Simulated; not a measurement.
# NaScBr2, PBE: a self-consistent calculation at fixed positions

Program: an electronic-structure code (development build), plane waves with its own PAW datasets. The cell is a known structure type with other elements put in, then strained and with its atoms displaced. It was generated, and needn't be a real material.

## Input

Lengths are in Å, energies in eV and positions fractional. Keys for the starting density, mixing and convergence are left out.

```yaml
crystal:
  lattice:
    - [2.04847, 3.545017, 0.000213]
    - [-2.038378, 3.539191, -0.011045]
    - [0.016465, -2.372415, 7.199507]
  atoms:
    - { symbol: Na, position: [0.026896, 0.947431, 0.996625] }
    - { symbol: Sc, position: [0.554527, 0.464046, 0.525965] }
    - { symbol: Br, position: [0.235087, 0.273602, 0.718132] }
    - { symbol: Br, position: [0.820939, 0.789039, 0.279056] }
kpoints:
  mp_grid: { grid: [5, 5, 3], shift: [0.5, 0.0, 0.5] }
magnetization:
  spin_polarized: false
scf:
  occupations: { method: fermi_dirac }
  lower_state_search: "off"
hamiltonian:
  pseudopotentials: { kind: paw }
  xc: pbe
basis:
  ecutwfc: 420
```

## Result

- Free energy: -9192.2922 eV per cell, -2298.0731 eV per atom (its zero depends on the PAW datasets)
- Energy extrapolated to zero smearing: -9192.2289 eV per cell
- Valence electrons: 34
- k-points at the start of the run: 38
- Spin: not polarised

Electrons near each atom are the smooth valence density's integral over a sphere (radii in Å: Na 1.40, Sc 1.40, Br 1.40). The spheres may overlap, only waves up to 11 Å⁻¹ are summed, and the values aren't ionic charges.

| Atom | Electrons |
|---|---|
| Na 1 | 8.22 |
| Sc 2 | 9.58 |
| Br 3 | 6.19 |
| Br 4 | 6.12 |

Long-wave Fourier components of the smooth valence density, as its integral over the cell times exp(-iG·r), in electrons:

| h k l | d, Å | Re | Im |
|---|---|---|---|
| 0 0 1 | 7.196 | -3.60 | 1.75 |
| 0 0 2 | 3.598 | 6.93 | -2.21 |
| 1 0 0 | 3.499 | 2.11 | 0.95 |
| 1 1 -1 | 3.497 | -1.08 | 0.94 |
| 0 1 0 | 3.486 | 0.04 | 0.65 |
| 0 1 -1 | 3.366 | 6.31 | 6.23 |
| 1 0 -1 | 3.364 | 6.88 | -1.29 |
| 1 1 0 | 3.362 | 7.63 | 2.74 |
| 1 0 1 | 2.967 | 16.9 | -4.89 |
| 1 1 -2 | 2.965 | 17.8 | 0.04 |
| 0 1 1 | 2.949 | 17.7 | 1.67 |
| 0 1 -2 | 2.744 | 2.64 | -1.64 |
| 1 0 -2 | 2.735 | 0.81 | -1.31 |
| 1 1 1 | 2.734 | 2.75 | 1.93 |

This state isn't known to be the ground state.
